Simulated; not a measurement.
# DyS2Rb, LDA with spin-orbit coupling: a self-consistent calculation at fixed positions

Program: an electronic-structure code (development build), plane waves with its own PAW datasets. The cell is a known structure type with other elements put in, at an estimated volume. It was generated, and needn't be a real material.

## Input

Lengths are in Å, energies in eV and positions fractional. Keys for the starting density, mixing and convergence are left out.

```yaml
crystal:
  lattice:
    - [2.045132, 3.542271, 0.0]
    - [-2.045132, 3.542271, 0.0]
    - [-2.045132, 1.180754, 7.563914]
  atoms:
    - { symbol: Dy, position: [0.5, 0.0, 0.5], spin: 5, spin_axis: [-0.25809, 0.14901, 0.95456] }
    - { symbol: S, position: [0.2319, 0.5362, 0.6957] }
    - { symbol: S, position: [0.7681, 0.4638, 0.3043] }
    - { symbol: Rb, position: [0.0, 0.0, 0.0] }
kpoints:
  mp_grid: { grid: [5, 5, 3], shift: [0.0, 0.0, 0.5] }
magnetization:
  noncollinear: true
  spin_orbit: true
scf:
  occupations: { method: gaussian, width: 0.0215 }
hamiltonian:
  pseudopotentials: { kind: paw_fr }
  xc: lda
basis:
  ecutwfc: 420
```

## Result

- Free energy: -15319.7270 eV per cell, -3829.9317 eV per atom (its zero depends on the PAW datasets)
- Energy extrapolated to zero smearing: -15319.7260 eV per cell
- Valence electrons: 41
- k-points at the start of the run: 38
- Spin: spinor wavefunctions
- Total spin moment of the cell: about (-3.4, 2.0, 2.8) μB

Electrons near each atom are the smooth valence density's integral over a sphere (radii in Å: Dy 1.40, S 1.32, Rb 1.40). The spheres may overlap, only waves up to 11 Å⁻¹ are summed, and the values aren't ionic charges. The spin moments are the program's own, under a smooth weight round each atom that overlaps its neighbours', so an atom can show some of a neighbour's spin and they needn't add up to the total.

| Atom | Electrons | Spin moment (x, y, z), μB |
|---|---|---|
| Dy 1 | 17.72 | -3.21, 1.86, 2.65 |
| S 2 | 5.32 | -0.04, 0.02, 0.03 |
| S 3 | 5.32 | -0.04, 0.02, 0.03 |
| Rb 4 | 7.47 | 0.00, 0.00, 0.00 |

Long-wave Fourier components of the smooth valence density, as its integral over the cell times exp(-iG·r), in electrons:

| h k l | d, Å | Re | Im |
|---|---|---|---|
| 0 0 1 | 7.564 | -14.1 | 0.00 |
| 0 0 2 | 3.782 | 14.0 | 0.00 |
| 0 1 1 | 3.500 | -8.04 | 0.00 |
| 1 0 0 | 3.500 | -8.04 | 0.00 |
| 1 1 0 | 3.500 | -8.04 | 0.00 |
| 0 1 0 | 3.381 | 12.1 | 0.00 |
| 1 0 -1 | 3.381 | 12.1 | 0.00 |
| 1 1 1 | 3.381 | 12.1 | 0.00 |
| 1 1 -1 | 3.005 | 21.5 | 0.00 |
| 0 1 2 | 3.005 | 21.6 | 0.00 |
| 1 0 1 | 3.005 | 21.5 | 0.00 |
| 0 1 -1 | 2.792 | -5.61 | 0.00 |
| 1 0 -2 | 2.792 | -5.62 | 0.00 |
| 1 1 2 | 2.792 | -5.62 | 0.00 |

This state isn't known to be the ground state. An open f shell has many self-consistent states, and a run often ends in a higher one.
